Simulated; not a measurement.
# MgF3, PBEsol: a self-consistent calculation at fixed positions

Program: an electronic-structure code (development build), plane waves with its own PAW datasets. The system is an isolated atom, molecule or cluster in a periodic box.

## Input

Lengths are in Å, energies in eV and positions fractional. Keys for the starting density, mixing and convergence are left out.

```yaml
crystal:
  lattice:
    - [11.180349, 0.0, 0.0]
    - [0.0, 9.619245, 0.0]
    - [0.0, 0.0, 11.322607]
  atoms:
    - { symbol: Mg, position: [0.495386353, 0.492636764, 0.480183331] }
    - { symbol: F, position: [0.630982413, 0.57109466, 0.438987058] }
    - { symbol: F, position: [0.459124011, 0.42890534, 0.635618776] }
    - { symbol: F, position: [0.369017587, 0.476511211, 0.364381224] }
kpoints:
  mp_grid: { grid: [1, 1, 1], shift: [0.0, 0.0, 0.0] }
magnetization:
  spin_polarized: false
scf:
  occupations: { method: fermi_dirac }
  lower_state_search: "off"
hamiltonian:
  pseudopotentials: { kind: paw }
  xc: pbesol
basis:
  ecutwfc: 420
```

## Result

- Free energy: -4312.0792 eV per cell, -1078.0198 eV per atom (its zero depends on the PAW datasets)
- Energy extrapolated to zero smearing: -4311.9284 eV per cell
- Valence electrons: 31
- k-points at the start of the run: 1
- Spin: not polarised

Electrons near each atom are the smooth valence density's integral over a sphere (radii in Å: Mg 1.40, F 0.96). The spheres may overlap, only waves up to 11 Å⁻¹ are summed, and the values aren't ionic charges.

| Atom | Electrons |
|---|---|
| Mg 1 | 9.87 |
| F 2 | 6.61 |
| F 3 | 6.55 |
| F 4 | 6.53 |

Long-wave Fourier components of the smooth valence density, as its integral over the cell times exp(-iG·r), in electrons:

| h k l | d, Å | Re | Im |
|---|---|---|---|
| 0 0 1 | 11.323 | -24.8 | -3.78 |
| 1 0 0 | 11.180 | -25.5 | -2.04 |
| 0 1 0 | 9.619 | -28.6 | -1.43 |
| 1 0 1 | 7.955 | 19.9 | 1.34 |
| 1 0 -1 | 7.955 | 21.2 | -1.33 |
| 0 1 1 | 7.331 | 25.6 | 4.11 |
| 0 1 -1 | 7.331 | 20.4 | -3.63 |
| 1 1 0 | 7.292 | 19.8 | 4.19 |
| 1 -1 0 | 7.292 | 27.3 | 0.32 |
| 1 1 1 | 6.130 | -17.6 | -1.93 |
| 1 1 -1 | 6.130 | -14.6 | -0.37 |
| 1 -1 1 | 6.130 | -18.9 | -1.87 |
| 1 -1 -1 | 6.130 | -25.4 | 2.91 |
| 0 0 2 | 5.661 | 11.1 | 6.71 |

This state isn't known to be the ground state.
